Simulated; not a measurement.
# Pd2Dy, PBE: a self-consistent calculation at fixed positions

Program: an electronic-structure code (development build), plane waves with its own PAW datasets. The cell is strained, with displaced atoms. It was generated, and needn't be a real material.

## Input

Lengths are in Å, energies in eV and positions fractional. Keys for the starting density, mixing and convergence are left out.

```yaml
crystal:
  lattice:
    - [-0.002551, 3.997522, 0.026793]
    - [4.063895, -0.002551, 0.016639]
    - [2.01041, 1.964859, -4.846355]
  atoms:
    - { symbol: Pd, position: [0.748255, 0.213988, 0.497637] }
    - { symbol: Pd, position: [0.234149, 0.854904, 0.464276] }
    - { symbol: Dy, position: [0.966169, 0.931023, 0.083438] }
kpoints:
  mp_grid: { grid: [5, 5, 4], shift: [0.5, 0.5, 0.0] }
magnetization:
  spin_polarized: false
scf:
  occupations: { method: fermi_dirac }
  lower_state_search: "off"
hamiltonian:
  pseudopotentials: { kind: paw }
  xc: pbe
basis:
  ecutwfc: 420
```

## Result

- Free energy: -24547.8913 eV per cell, -8182.6304 eV per atom (its zero depends on the PAW datasets)
- Energy extrapolated to zero smearing: -24547.4559 eV per cell
- Valence electrons: 56
- k-points at the start of the run: 51
- Spin: not polarised

Electrons near each atom are the smooth valence density's integral over a sphere (radii in Å: Pd 1.40, Dy 1.40). The spheres may overlap, only waves up to 11 Å⁻¹ are summed, and the values aren't ionic charges.

| Atom | Electrons |
|---|---|
| Pd 1 | 17.29 |
| Pd 2 | 17.33 |
| Dy 3 | 17.90 |

Long-wave Fourier components of the smooth valence density, as its integral over the cell times exp(-iG·r), in electrons:

| h k l | d, Å | Re | Im |
|---|---|---|---|
| 0 0 1 | 4.868 | -16.0 | -11.8 |
| 0 1 0 | 3.761 | 24.5 | 3.59 |
| 0 1 1 | 3.739 | 5.50 | -0.48 |
| 1 0 0 | 3.715 | 15.3 | 3.12 |
| 1 0 1 | 3.680 | 9.70 | -5.11 |
| 1 -1 0 | 2.852 | -6.98 | -7.99 |
| 1 1 1 | 2.848 | -9.10 | 2.35 |
| 0 1 -1 | 2.546 | -3.39 | 12.6 |
| 1 0 -1 | 2.536 | 9.43 | 7.41 |
| 0 1 2 | 2.526 | 13.6 | -6.27 |
| 1 0 2 | 2.503 | 12.1 | -6.68 |
| 1 1 0 | 2.475 | 26.4 | 3.65 |
| 1 -1 -1 | 2.465 | 28.2 | 5.86 |
| 1 -1 1 | 2.457 | 22.8 | -1.20 |

This state isn't known to be the ground state.
